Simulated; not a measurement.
# P3Sn4, a composed functional: a self-consistent calculation at fixed positions

Program: an electronic-structure code (development build), plane waves with its own PAW datasets. The cell is a known structure type with other elements put in, at an estimated volume. It was generated, and needn't be a real material.

## Input

Lengths are in Å, energies in eV and positions fractional. Keys for the starting density, mixing and convergence are left out.

```yaml
crystal:
  lattice:
    - [0.672106, -3.969523, 0.0]
    - [0.0, 2.041656, -3.469939]
    - [12.058226, 0.0, 0.0]
  atoms:
    - { symbol: P, position: [0.0, 0.0, 0.0] }
    - { symbol: Sn, position: [0.7142, 0.8571, 0.4287] }
    - { symbol: Sn, position: [0.2858, 0.1429, 0.5713] }
    - { symbol: Sn, position: [0.4286, 0.7143, 0.8571] }
    - { symbol: Sn, position: [0.5714, 0.2857, 0.1429] }
    - { symbol: P, position: [0.1428, 0.5714, 0.2858] }
    - { symbol: P, position: [0.8572, 0.4286, 0.7142] }
kpoints:
  mp_grid: { grid: [3, 3, 1], shift: [0, 0, 0] }
magnetization:
  spin_polarized: false
scf:
  occupations: { method: fermi_dirac }
hamiltonian:
  pseudopotentials: { kind: paw }
  xc: { preset: r2scan0, exx: 0.32 }
basis:
  ecutwfc: 500
```

## Result

The hybrid ran on the mesh above. Its free energy and density were then corrected to a 5×5×2 mesh, by adding the change that an r2SCAN run showed between the two meshes.

- Free energy: -26429.1377 eV per cell, -3775.5911 eV per atom (its zero depends on the PAW datasets)
- Valence electrons: 71
- k-points at the start of the run: 4
- Spin: not polarised

Electrons near each atom are the smooth valence density's integral over a sphere (radii in Å: P 1.39, Sn 1.40). The spheres may overlap, only waves up to 11 Å⁻¹ are summed, and the values aren't ionic charges.

| Atom | Electrons |
|---|---|
| P 1 | 4.33 |
| Sn 2 | 12.20 |
| Sn 3 | 12.20 |
| Sn 4 | 12.03 |
| Sn 5 | 12.03 |
| P 6 | 4.30 |
| P 7 | 4.30 |

Long-wave Fourier components of the smooth valence density, as its integral over the cell times exp(-iG·r), in electrons:

| h k l | d, Å | Re | Im |
|---|---|---|---|
| 0 0 1 | 11.832 | -4.84 | 0.00 |
| 0 0 2 | 5.916 | 6.41 | 0.00 |
| 0 0 3 | 3.944 | -15.9 | 0.00 |
| 1 -1 0 | 3.470 | 5.46 | 0.00 |
| 0 1 0 | 3.470 | 5.46 | 0.00 |
| 1 0 1 | 3.470 | 5.46 | 0.00 |
| 1 -1 1 | 3.421 | -15.1 | 0.00 |
| 0 1 1 | 3.421 | -15.1 | 0.00 |
| 1 0 0 | 3.421 | -15.1 | 0.00 |
| 1 -1 -1 | 3.245 | -3.65 | 0.00 |
| 0 1 -1 | 3.245 | -3.65 | 0.00 |
| 1 0 2 | 3.245 | -3.63 | 0.00 |
| 0 1 2 | 3.130 | -14.5 | 0.00 |
| 1 -1 2 | 3.130 | -14.5 | 0.00 |

This state isn't known to be the ground state.
